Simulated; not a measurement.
# Au2K2Te2Sb2Cd2Ag2, a composed functional: a self-consistent calculation at fixed positions

Program: an electronic-structure code (development build), plane waves with its own PAW datasets. The cell is a stack of two films. It was generated, and needn't be a real material.

## Input

Lengths are in Å, energies in eV and positions fractional. Keys for the starting density, mixing and convergence are left out.

```yaml
crystal:
  lattice:
    - [4.480188, 0.037246, -0.069597]
    - [2.207837, -3.842665, -0.054435]
    - [-0.270273, 0.088054, 17.743695]
  atoms:
    - { symbol: Au, position: [0.552383, 0.832861, 0.210703] }
    - { symbol: Au, position: [0.880138, 0.172268, 0.499632] }
    - { symbol: K, position: [0.191519, 0.513604, 0.059615] }
    - { symbol: K, position: [0.186448, 0.486687, 0.354481] }
    - { symbol: Te, position: [0.49717, 0.868583, 0.497656] }
    - { symbol: Te, position: [0.906644, 0.133915, 0.218424] }
    - { symbol: Sb, position: [0.605063, 0.341142, 0.623284] }
    - { symbol: Sb, position: [0.956583, 0.665614, 0.821559] }
    - { symbol: Cd, position: [0.264508, 0.948587, 0.733941] }
    - { symbol: Cd, position: [0.573241, 0.327136, 0.926388] }
    - { symbol: Ag, position: [0.845692, 0.690307, 0.67477] }
    - { symbol: Ag, position: [0.289036, 0.960006, 0.879848] }
kpoints:
  mp_grid: { grid: [5, 5, 1], shift: [0.5, 0.5, 0.0] }
magnetization:
  spin_polarized: false
scf:
  occupations: { method: fermi_dirac }
  lower_state_search: "off"
hamiltonian:
  pseudopotentials: { kind: paw }
  xc: { exchange: { b88: 0.32, slater: 0.68 }, correlation: vwn5 }
basis:
  ecutwfc: 420
```

## Result

- Free energy: -87076.2982 eV per cell, -7256.3582 eV per atom (its zero depends on the PAW datasets)
- Energy extrapolated to zero smearing: -87076.2384 eV per cell
- Valence electrons: 196
- k-points at the start of the run: 13
- Spin: not polarised

Electrons near each atom are the smooth valence density's integral over a sphere (radii in Å: Au 1.40, K 1.40, Te 1.40, Sb 1.40, Cd 1.40, Ag 1.40). The spheres may overlap, only waves up to 11 Å⁻¹ are summed, and the values aren't ionic charges.

| Atom | Electrons |
|---|---|
| Au 1 | 18.04 |
| Au 2 | 18.23 |
| K 3 | 7.86 |
| K 4 | 7.85 |
| Te 5 | 14.37 |
| Te 6 | 14.34 |
| Sb 7 | 13.40 |
| Sb 8 | 13.29 |
| Cd 9 | 18.96 |
| Cd 10 | 18.89 |
| Ag 11 | 18.47 |
| Ag 12 | 18.37 |

Long-wave Fourier components of the smooth valence density, as its integral over the cell times exp(-iG·r), in electrons:

| h k l | d, Å | Re | Im |
|---|---|---|---|
| 0 0 1 | 17.737 | -7.27 | 37.5 |
| 0 0 2 | 8.868 | -17.8 | 0.36 |
| 0 0 3 | 5.912 | -28.4 | 30.9 |
| 0 0 4 | 4.434 | 15.0 | 39.8 |
| 1 0 0 | 3.902 | -9.10 | 7.64 |
| 0 1 0 | 3.861 | 21.9 | 8.41 |
| 1 1 0 | 3.846 | 5.92 | -20.4 |
| 1 0 -1 | 3.829 | -16.1 | -22.1 |
| 1 0 1 | 3.794 | 0.22 | -18.5 |
| 1 1 -1 | 3.783 | -2.45 | 11.3 |
| 0 1 -1 | 3.781 | 5.66 | -0.02 |
| 0 1 1 | 3.764 | -18.2 | 0.39 |
| 1 1 1 | 3.734 | 4.45 | 9.25 |
| 1 0 -2 | 3.601 | -39.8 | 7.99 |

This state isn't known to be the ground state.
